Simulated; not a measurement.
# CuBiS2, a composed functional: a self-consistent calculation at fixed positions

Program: an electronic-structure code (development build), plane waves with its own PAW datasets. The cell is a known structure type with other elements put in, then strained and with its atoms displaced. It was generated, and needn't be a real material.

## Input

Lengths are in Å, energies in eV and positions fractional. Keys for the starting density, mixing and convergence are left out.

```yaml
crystal:
  lattice:
    - [1.939147, 3.317148, -0.001789]
    - [-1.933061, 3.313634, 0.0034]
    - [-0.011247, -2.208608, 6.778812]
  atoms:
    - { symbol: Cu, position: [0.572639, 0.425312, 0.507058] }
    - { symbol: Bi, position: [0.077754, 0.966373, 0.026931] }
    - { symbol: S, position: [0.265028, 0.220933, 0.764002] }
    - { symbol: S, position: [0.743175, 0.628936, 0.146509] }
kpoints:
  mp_grid: { grid: [5, 6, 3], shift: [0.0, 0.0, 0.5] }
magnetization:
  spin_polarized: false
scf:
  occupations: { method: fermi_dirac, width: 0.0133 }
  lower_state_search: "off"
hamiltonian:
  pseudopotentials: { kind: paw }
  xc: { exchange: r2scan, correlation: pbesol }
basis:
  ecutwfc: 500
```

## Result

- Free energy: -20875.7824 eV per cell, -5218.9456 eV per atom (its zero depends on the PAW datasets)
- Energy extrapolated to zero smearing: -20875.7824 eV per cell
- Valence electrons: 46
- k-points at the start of the run: 46
- Spin: not polarised

Electrons near each atom are the smooth valence density's integral over a sphere (radii in Å: Cu 1.40, Bi 1.40, S 1.32). The spheres may overlap, only waves up to 11 Å⁻¹ are summed, and the values aren't ionic charges.

| Atom | Electrons |
|---|---|
| Cu 1 | 17.91 |
| Bi 2 | 13.10 |
| S 3 | 5.29 |
| S 4 | 5.86 |

Long-wave Fourier components of the smooth valence density, as the integral over the cell of the density times exp(-iG·r), in electrons:

| h k l | d, Å | Re | Im |
|---|---|---|---|
| 0 0 1 | 6.779 | -1.64 | -0.20 |
| 0 0 2 | 3.390 | 19.6 | -6.82 |
| 1 0 0 | 3.301 | -6.41 | 2.79 |
| 0 1 0 | 3.298 | -6.71 | -5.76 |
| 1 1 -1 | 3.272 | -6.64 | -1.79 |
| 1 0 -1 | 3.181 | 16.2 | -6.91 |
| 0 1 -1 | 3.172 | 15.0 | 9.32 |
| 1 1 0 | 3.152 | 18.0 | -4.40 |
| 0 1 1 | 2.796 | 22.8 | 8.73 |
| 1 0 1 | 2.793 | 22.3 | -10.1 |
| 1 1 -2 | 2.776 | 25.5 | 1.41 |
| 1 0 -2 | 2.587 | -8.21 | 5.21 |
| 0 1 -2 | 2.579 | -7.60 | -3.65 |
| 1 1 1 | 2.571 | -9.56 | -4.07 |

This state isn't known to be the ground state.
